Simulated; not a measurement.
# Ni2P2O6, r2SCAN: a self-consistent calculation at fixed positions

Program: an electronic-structure code (development build), plane waves with its own PAW datasets. The cell is a known structure type with other elements put in, at an estimated volume. It was generated, and needn't be a real material.

## Input

Lengths are in Å, energies in eV and positions fractional. Keys for the starting density, mixing and convergence are left out.

```yaml
crystal:
  lattice:
    - [2.33257996, 4.04014481, 0.0]
    - [-2.33257996, 4.04014481, 0.0]
    - [0.0, -2.69342954, 4.46340079]
  atoms:
    - { symbol: Ni, position: [0.0, 0.0, 0.0] }
    - { symbol: Ni, position: [0.5, 0.5, 0.5] }
    - { symbol: P, position: [0.25, 0.25, 0.75] }
    - { symbol: P, position: [0.75, 0.75, 0.25] }
    - { symbol: O, position: [0.5396, 0.9604, 0.75] }
    - { symbol: O, position: [0.25, 0.5396, 0.75] }
    - { symbol: O, position: [0.9604, 0.25, 0.75] }
    - { symbol: O, position: [0.4604, 0.0396, 0.25] }
    - { symbol: O, position: [0.75, 0.4604, 0.25] }
    - { symbol: O, position: [0.0396, 0.75, 0.25] }
kpoints:
  mp_grid: { grid: [5, 5, 4], shift: [0.0, 0.0, 0.0] }
magnetization:
  spin_polarized: false
scf:
  occupations: { method: gaussian, width: 0.0201 }
  lower_state_search: "off"
hamiltonian:
  pseudopotentials: { kind: paw }
  xc: r2scan
basis:
  ecutwfc: 500
```

## Result

- Free energy: -16609.5203 eV per cell, -1660.9520 eV per atom (its zero depends on the PAW datasets)
- Energy extrapolated to zero smearing: -16609.5177 eV per cell
- Valence electrons: 82
- k-points at the start of the run: 33
- Spin: not polarised

Electrons near each atom are the smooth valence density's integral over a sphere (radii in Å: Ni 1.38, P 1.39, O 0.95). The spheres may overlap, only waves up to 11 Å⁻¹ are summed, and the values aren't ionic charges.

| Atom | Electrons |
|---|---|
| Ni 1 | 18.20 |
| Ni 2 | 18.20 |
| P 3 | 11.66 |
| P 4 | 11.66 |
| O 5 | 6.20 |
| O 6 | 6.20 |
| O 7 | 6.20 |
| O 8 | 6.20 |
| O 9 | 6.20 |
| O 10 | 6.20 |

Long-wave Fourier components of the smooth valence density, as its integral over the cell times exp(-iG·r), in electrons:

| h k l | d, Å | Re | Im |
|---|---|---|---|
| 1 0 -1 | 3.459 | 20.0 | 0.00 |
| 0 1 -1 | 3.459 | 20.0 | 0.00 |
| 1 1 0 | 3.459 | 20.0 | 0.00 |
| 0 1 1 | 2.578 | 31.8 | 0.00 |
| 1 0 1 | 2.578 | 31.8 | 0.00 |
| 1 1 -2 | 2.578 | 31.8 | 0.00 |
| 1 -1 0 | 2.333 | 15.2 | 0.00 |
| 2 1 -1 | 2.333 | 15.2 | 0.00 |
| 1 2 -1 | 2.333 | 15.2 | 0.00 |
| 0 0 2 | 2.232 | 0.19 | 0.00 |
| 1 2 -2 | 2.067 | 15.6 | 0.00 |
| 1 -1 1 | 2.067 | -15.6 | 0.00 |
| 1 -1 -1 | 2.067 | 15.6 | 0.00 |
| 2 1 0 | 2.067 | 15.6 | 0.00 |

This state isn't known to be the ground state.
